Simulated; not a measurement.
# YRu2Si2, PBE: a self-consistent calculation at fixed positions

Program: an electronic-structure code (development build), plane waves with its own PAW datasets. The cell matches entry 1538179 of the Crystallography Open Database, at 0.989 times its volume per atom.

## Input

Lengths are in Å, energies in eV and positions fractional. Keys for the starting density, mixing and convergence are left out.

```yaml
crystal:
  lattice:
    - [0.0, 4.139763, 0.0]
    - [4.139763, 0.0, 0.0]
    - [2.069881, 2.069881, -4.750262]
  atoms:
    - { symbol: "Y", position: [0.0, 0.0, 0.0] }
    - { symbol: Ru, position: [0.75, 0.25, 0.5] }
    - { symbol: Ru, position: [0.25, 0.75, 0.5] }
    - { symbol: Si, position: [0.375, 0.375, 0.25] }
    - { symbol: Si, position: [0.625, 0.625, 0.75] }
kpoints:
  mp_grid: { grid: [5, 5, 4], shift: [0.5, 0.5, 0.0] }
magnetization:
  spin_polarized: false
scf:
  occupations: { method: fermi_dirac }
  lower_state_search: "off"
hamiltonian:
  pseudopotentials: { kind: paw }
  xc: pbe
basis:
  ecutwfc: 420
```

## Result

- Free energy: -16882.1503 eV per cell, -3376.4301 eV per atom (its zero depends on the PAW datasets)
- Energy extrapolated to zero smearing: -16882.1078 eV per cell
- Valence electrons: 51
- k-points at the start of the run: 33
- Spin: not polarised

Electrons near each atom are the smooth valence density's integral over a sphere (radii in Å: Y 1.40, Ru 1.40, Si 1.40). The spheres may overlap, only waves up to 11 Å⁻¹ are summed, and the values aren't ionic charges.

| Atom | Electrons |
|---|---|
| Y 1 | 8.87 |
| Ru 2 | 15.49 |
| Ru 3 | 15.49 |
| Si 4 | 4.03 |
| Si 5 | 4.03 |

Long-wave Fourier components of the smooth valence density, as its integral over the cell times exp(-iG·r), in electrons:

| h k l | d, Å | Re | Im |
|---|---|---|---|
| 0 0 1 | 4.750 | -18.2 | 0.00 |
| 0 1 1 | 3.795 | 4.05 | 0.00 |
| 1 0 1 | 3.795 | 4.05 | 0.00 |
| 0 1 0 | 3.795 | 4.05 | 0.00 |
| 1 0 0 | 3.795 | 4.05 | 0.00 |
| 1 1 1 | 2.927 | -11.8 | 0.00 |
| 1 -1 0 | 2.927 | -11.8 | 0.00 |
| 0 1 2 | 2.515 | 4.98 | 0.00 |
| 0 1 -1 | 2.515 | 4.98 | 0.00 |
| 1 0 2 | 2.515 | 4.98 | 0.00 |
| 1 0 -1 | 2.515 | 4.98 | 0.00 |
| 1 1 2 | 2.492 | 19.9 | 0.00 |
| 1 1 0 | 2.492 | 19.9 | 0.00 |
| 1 -1 1 | 2.492 | 19.9 | 0.00 |

This state isn't known to be the ground state.
